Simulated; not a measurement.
# Cu4F8, PBE +U: a self-consistent calculation at fixed positions

Program: an electronic-structure code (development build), plane waves with its own PAW datasets. The cell matches entry 1533167 of the Crystallography Open Database, at 1.003 times its volume per atom.

## Input

Lengths are in Å, energies in eV and positions fractional. Keys for the starting density, mixing and convergence are left out.

```yaml
crystal:
  lattice:
    - [6.62483148, 0.0, 0.0]
    - [0.0, 4.57371639, 0.0]
    - [-2.77330982, 0.0, 4.59555891]
  atoms:
    - { symbol: Cu, position: [0.0, 0.0, 0.0] }
    - { symbol: Cu, position: [0.5, 0.0, 0.0] }
    - { symbol: Cu, position: [0.0, 0.5, 0.5] }
    - { symbol: Cu, position: [0.5, 0.5, 0.5] }
    - { symbol: F, position: [0.1279, 0.2968, 0.2951] }
    - { symbol: F, position: [0.6279, 0.2968, 0.2951] }
    - { symbol: F, position: [0.3721, 0.7968, 0.2049] }
    - { symbol: F, position: [0.8721, 0.7968, 0.2049] }
    - { symbol: F, position: [0.3721, 0.7032, 0.7049] }
    - { symbol: F, position: [0.8721, 0.7032, 0.7049] }
    - { symbol: F, position: [0.1279, 0.2032, 0.7951] }
    - { symbol: F, position: [0.6279, 0.2032, 0.7951] }
  symmetry: { detect: false, time_reversal: true }
kpoints:
  mp_grid: { grid: [3, 4, 4], shift: [0.5, 0.0, 0.0] }
magnetization:
  spin_polarized: true
scf:
  occupations: { method: fermi_dirac, width: 0.0289 }
  lower_state_search: "off"
hamiltonian:
  pseudopotentials: { kind: paw }
  xc: pbe
  hubbard:
    projectors: all-electron-ortho-atomic
    sites: [{ species: Cu, l: d, u: 1.99, j: 0.4 }]
basis:
  ecutwfc: 420
```

## Result

- Free energy: -32962.4923 eV per cell, -2746.8744 eV per atom (its zero depends on the PAW datasets)
- Energy extrapolated to zero smearing: -32962.4923 eV per cell
- Valence electrons: 132
- k-points at the start of the run: 26
- Spin: collinear
- Total spin moment of the cell: about 0.0 μB

Electrons near each atom are the smooth valence density's integral over a sphere (radii in Å: Cu 1.40, F 0.96). The spheres may overlap, only waves up to 11 Å⁻¹ are summed, and the values aren't ionic charges. The spin moments are the program's own, from other spheres that don't overlap.

| Atom | Electrons | Spin moment, μB |
|---|---|---|
| Cu 1 | 18.82 | -0.69 |
| Cu 2 | 18.82 | 0.69 |
| Cu 3 | 18.82 | 0.69 |
| Cu 4 | 18.82 | -0.69 |
| F 5 | 6.71 | 0.00 |
| F 6 | 6.71 | 0.00 |
| F 7 | 6.71 | 0.00 |
| F 8 | 6.71 | 0.00 |
| F 9 | 6.71 | 0.00 |
| F 10 | 6.71 | 0.00 |
| F 11 | 6.71 | 0.00 |
| F 12 | 6.71 | 0.00 |

Long-wave Fourier components of the smooth valence density, as its integral over the cell times exp(-iG·r), in electrons:

| h k l | d, Å | Re | Im |
|---|---|---|---|
| 0 1 1 | 3.242 | 62.9 | 0.00 |
| 0 1 -1 | 3.242 | 62.9 | 0.00 |
| 2 0 0 | 2.836 | 54.5 | 0.00 |
| 2 1 -1 | 2.671 | 43.1 | 0.00 |
| 2 -1 -1 | 2.671 | 43.1 | 0.00 |
| 2 0 -2 | 2.539 | 33.3 | 0.00 |
| 2 1 0 | 2.410 | -36.1 | 0.00 |
| 2 -1 0 | 2.410 | 36.1 | 0.00 |
| 0 0 2 | 2.298 | 19.6 | 0.00 |
| 0 2 0 | 2.287 | 20.0 | 0.00 |
| 2 1 -2 | 2.220 | 29.2 | 0.00 |
| 2 -1 -2 | 2.220 | -29.2 | 0.00 |
| 0 1 2 | 2.053 | 17.0 | 0.00 |
| 0 1 -2 | 2.053 | -17.0 | 0.00 |

This state isn't known to be the ground state.
